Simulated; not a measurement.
# Cl3Os, r2SCAN: a self-consistent calculation at fixed positions

Program: an electronic-structure code (development build), plane waves with its own PAW datasets. The cell is a crystal's, with a point defect. It was generated, and needn't be a real material.

## Input

Lengths are in Å, energies in eV and positions fractional. Keys for the starting density, mixing and convergence are left out.

```yaml
crystal:
  lattice:
    - [4.119165, 4.225852, 0.023732]
    - [4.012656, -4.124421, 0.003997]
    - [-0.01245, -0.008438, -3.593055]
  atoms:
    - { symbol: Cl, position: [0.192412, 0.794497, 0.518087] }
    - { symbol: Cl, position: [0.781641, 0.221562, 0.500683] }
    - { symbol: Os, position: [0.015767, 0.963662, 0.025475] }
    - { symbol: Cl, position: [0.679098, 0.729592, 0.988091] }
kpoints:
  mp_grid: { grid: [3, 3, 5], shift: [0.5, 0.5, 0.0] }
magnetization:
  spin_polarized: false
scf:
  occupations: { method: gaussian, width: 0.0286 }
  lower_state_search: "off"
hamiltonian:
  pseudopotentials: { kind: paw }
  xc: r2scan
basis:
  ecutwfc: 500
```

## Result

- Free energy: -14647.7572 eV per cell, -3661.9393 eV per atom (its zero depends on the PAW datasets)
- Energy extrapolated to zero smearing: -14647.7545 eV per cell
- Valence electrons: 37
- k-points at the start of the run: 23
- Spin: not polarised

Electrons near each atom are the smooth valence density's integral over a sphere (radii in Å: Cl 1.28, Os 1.40). The spheres may overlap, only waves up to 11 Å⁻¹ are summed, and the values aren't ionic charges.

| Atom | Electrons |
|---|---|
| Cl 1 | 6.32 |
| Cl 2 | 6.10 |
| Os 3 | 14.55 |
| Cl 4 | 6.14 |

Long-wave Fourier components of the smooth valence density, as the integral over the cell of the density times exp(-iG·r), in electrons:

| h k l | d, Å | Re | Im |
|---|---|---|---|
| 1 0 0 | 5.899 | 14.1 | 4.48 |
| 0 1 0 | 5.752 | 14.8 | 8.65 |
| 1 -1 0 | 4.174 | 7.06 | -3.30 |
| 1 1 0 | 4.065 | 16.7 | -0.79 |
| 0 0 1 | 3.593 | 5.97 | -0.85 |
| 1 0 -1 | 3.080 | 5.58 | 3.60 |
| 1 0 1 | 3.058 | 5.56 | 0.74 |
| 0 1 -1 | 3.050 | 6.97 | 7.08 |
| 0 1 1 | 3.045 | 6.43 | 4.42 |
| 2 0 0 | 2.950 | 1.10 | -5.32 |
| 0 2 0 | 2.876 | -1.15 | 3.77 |
| 1 -1 -1 | 2.729 | 15.7 | 0.22 |
| 1 -1 1 | 2.717 | 15.0 | -2.34 |
| 1 1 -1 | 2.701 | -0.58 | 0.56 |

This state isn't known to be the ground state.
